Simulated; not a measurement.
# Sc3Mn3Si3, PBE: a self-consistent calculation at fixed positions

Program: an electronic-structure code (development build), plane waves with its own PAW datasets. The cell is a known structure type with other elements put in, then strained and with its atoms displaced. It was generated, and needn't be a real material.

## Input

Lengths are in Å, energies in eV and positions fractional. Keys for the starting density, mixing and convergence are left out.

```yaml
crystal:
  lattice:
    - [6.354088, -0.009678, 0.028041]
    - [-3.185425, 5.507481, -0.273607]
    - [0.015528, -0.16599, 3.598601]
  atoms:
    - { symbol: Sc, position: [0.611717, 0.996077, 0.482231] }
    - { symbol: Sc, position: [0.424996, 0.401911, 0.526847] }
    - { symbol: Sc, position: [0.041952, 0.589409, 0.467847] }
    - { symbol: Mn, position: [0.231068, 0.026501, 0.985619] }
    - { symbol: Mn, position: [0.751069, 0.761357, 0.028161] }
    - { symbol: Mn, position: [0.00375, 0.271081, 0.947298] }
    - { symbol: Si, position: [0.29569, 0.666723, 0.984043] }
    - { symbol: Si, position: [0.676412, 0.386524, 0.045084] }
    - { symbol: Si, position: [0.983807, 0.98568, 0.496722] }
kpoints:
  mp_grid: { grid: [4, 4, 5], shift: [0.5, 0.5, 0.0] }
magnetization:
  spin_polarized: false
scf:
  occupations: { method: methfessel_paxton, width: 0.0153 }
  lower_state_search: "off"
hamiltonian:
  pseudopotentials: { kind: paw }
  xc: pbe
basis:
  ecutwfc: 420
```

## Result

- Free energy: -20012.1422 eV per cell, -2223.5714 eV per atom (its zero depends on the PAW datasets)
- Energy extrapolated to zero smearing: -20012.1421 eV per cell
- Valence electrons: 90
- k-points at the start of the run: 40
- Spin: not polarised

Electrons near each atom are the smooth valence density's integral over a sphere (radii in Å: Sc 1.40, Mn 1.40, Si 1.40). The spheres may overlap, only waves up to 11 Å⁻¹ are summed, and the values aren't ionic charges.

| Atom | Electrons |
|---|---|
| Sc 1 | 9.91 |
| Sc 2 | 10.01 |
| Sc 3 | 10.25 |
| Mn 4 | 14.89 |
| Mn 5 | 15.14 |
| Mn 6 | 15.03 |
| Si 7 | 4.04 |
| Si 8 | 3.94 |
| Si 9 | 4.27 |

Long-wave Fourier components of the smooth valence density, as its integral over the cell times exp(-iG·r), in electrons:

| h k l | d, Å | Re | Im |
|---|---|---|---|
| 1 -1 0 | 5.504 | 9.26 | 2.74 |
| 1 0 0 | 5.492 | 9.49 | -0.76 |
| 0 1 0 | 5.485 | 5.51 | -1.44 |
| 0 0 1 | 3.587 | 13.8 | 1.33 |
| 2 -1 0 | 3.177 | -19.9 | 9.40 |
| 1 -2 0 | 3.173 | -5.97 | -7.71 |
| 1 1 0 | 3.166 | -15.9 | -5.43 |
| 0 1 -1 | 3.139 | 4.68 | -0.97 |
| 1 -1 1 | 3.082 | 12.0 | -0.40 |
| 1 0 -1 | 3.058 | 9.75 | -2.10 |
| 1 0 1 | 2.950 | 17.5 | 1.86 |
| 1 -1 -1 | 2.933 | 16.8 | -2.00 |
| 0 1 1 | 2.881 | 17.4 | -0.93 |
| 2 -2 0 | 2.752 | 3.18 | -10.9 |

This state isn't known to be the ground state.
